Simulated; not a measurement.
# Ba2Ge2O6, a composed functional: a self-consistent calculation at fixed positions

Program: an electronic-structure code (development build), plane waves with its own PAW datasets. The cell is a known structure type with other elements put in, at an estimated volume. It was generated, and needn't be a real material.

## Input

Lengths are in Å, energies in eV and positions fractional. Keys for the starting density, mixing and convergence are left out.

```yaml
crystal:
  lattice:
    - [2.789743, 4.831977, 0.0]
    - [-2.789743, 4.831977, 0.0]
    - [-2.789743, 1.610655, 5.176634]
  atoms:
    - { symbol: Ba, position: [0.359, 0.282, 0.077] }
    - { symbol: Ba, position: [0.641, 0.718, 0.923] }
    - { symbol: Ge, position: [0.15363, 0.69274, 0.46089] }
    - { symbol: Ge, position: [0.84637, 0.30726, 0.53911] }
    - { symbol: O, position: [0.5606, 0.2231, 0.7308] }
    - { symbol: O, position: [0.2163, 0.8298, 0.7308] }
    - { symbol: O, position: [0.9539, 0.4855, 0.7308] }
    - { symbol: O, position: [0.4394, 0.7769, 0.2692] }
    - { symbol: O, position: [0.7837, 0.1702, 0.2692] }
    - { symbol: O, position: [0.0461, 0.5145, 0.2692] }
kpoints:
  mp_grid: { grid: [2, 3, 2], shift: [0, 0, 0] }
magnetization:
  spin_polarized: false
scf:
  occupations: { method: fermi_dirac }
hamiltonian:
  pseudopotentials: { kind: paw }
  xc:
    exchange: pbe
    correlation: pbe
    exx: { coeff: 0.324, omega: 0.176 }
basis:
  ecutwfc: 420
```

## Result

The hybrid ran on the mesh above. Its free energy and density were then corrected to a 4×5×4 mesh, by adding the change that a PBE run showed between the two meshes.

- Free energy: -23905.6073 eV per cell, -2390.5607 eV per atom (its zero depends on the PAW datasets)
- Valence electrons: 84
- k-points at the start of the run: 8
- Spin: not polarised

Electrons near each atom are the smooth valence density's integral over a sphere (radii in Å: Ba 1.40, Ge 1.40, O 0.95). The spheres may overlap, only waves up to 11 Å⁻¹ are summed, and the values aren't ionic charges.

| Atom | Electrons |
|---|---|
| Ba 1 | 7.77 |
| Ba 2 | 7.77 |
| Ge 3 | 12.78 |
| Ge 4 | 12.78 |
| O 5 | 5.69 |
| O 6 | 5.69 |
| O 7 | 5.69 |
| O 8 | 5.69 |
| O 9 | 5.69 |
| O 10 | 5.69 |

Long-wave Fourier components of the smooth valence density, as the integral over the cell of the density times exp(-iG·r), in electrons:

| h k l | d, Å | Re | Im |
|---|---|---|---|
| 0 0 1 | 5.177 | -14.9 | 0.00 |
| 1 0 0 | 4.614 | 7.74 | 0.00 |
| 0 1 1 | 4.614 | 7.74 | 0.00 |
| 1 1 0 | 4.614 | 7.73 | 0.00 |
| 1 0 -1 | 4.103 | -13.5 | 0.00 |
| 0 1 0 | 4.103 | -13.5 | 0.00 |
| 1 1 1 | 4.103 | -13.5 | 0.00 |
| 1 0 1 | 3.026 | -18.2 | 0.00 |
| 1 1 -1 | 3.026 | -18.2 | 0.00 |
| 0 1 2 | 3.026 | -18.2 | 0.00 |
| 2 1 0 | 2.790 | 11.9 | 0.00 |
| 1 -1 -1 | 2.790 | 11.9 | 0.00 |
| 1 2 1 | 2.790 | 11.9 | 0.00 |
| 0 1 -1 | 2.613 | 2.16 | 0.00 |

This state isn't known to be the ground state.
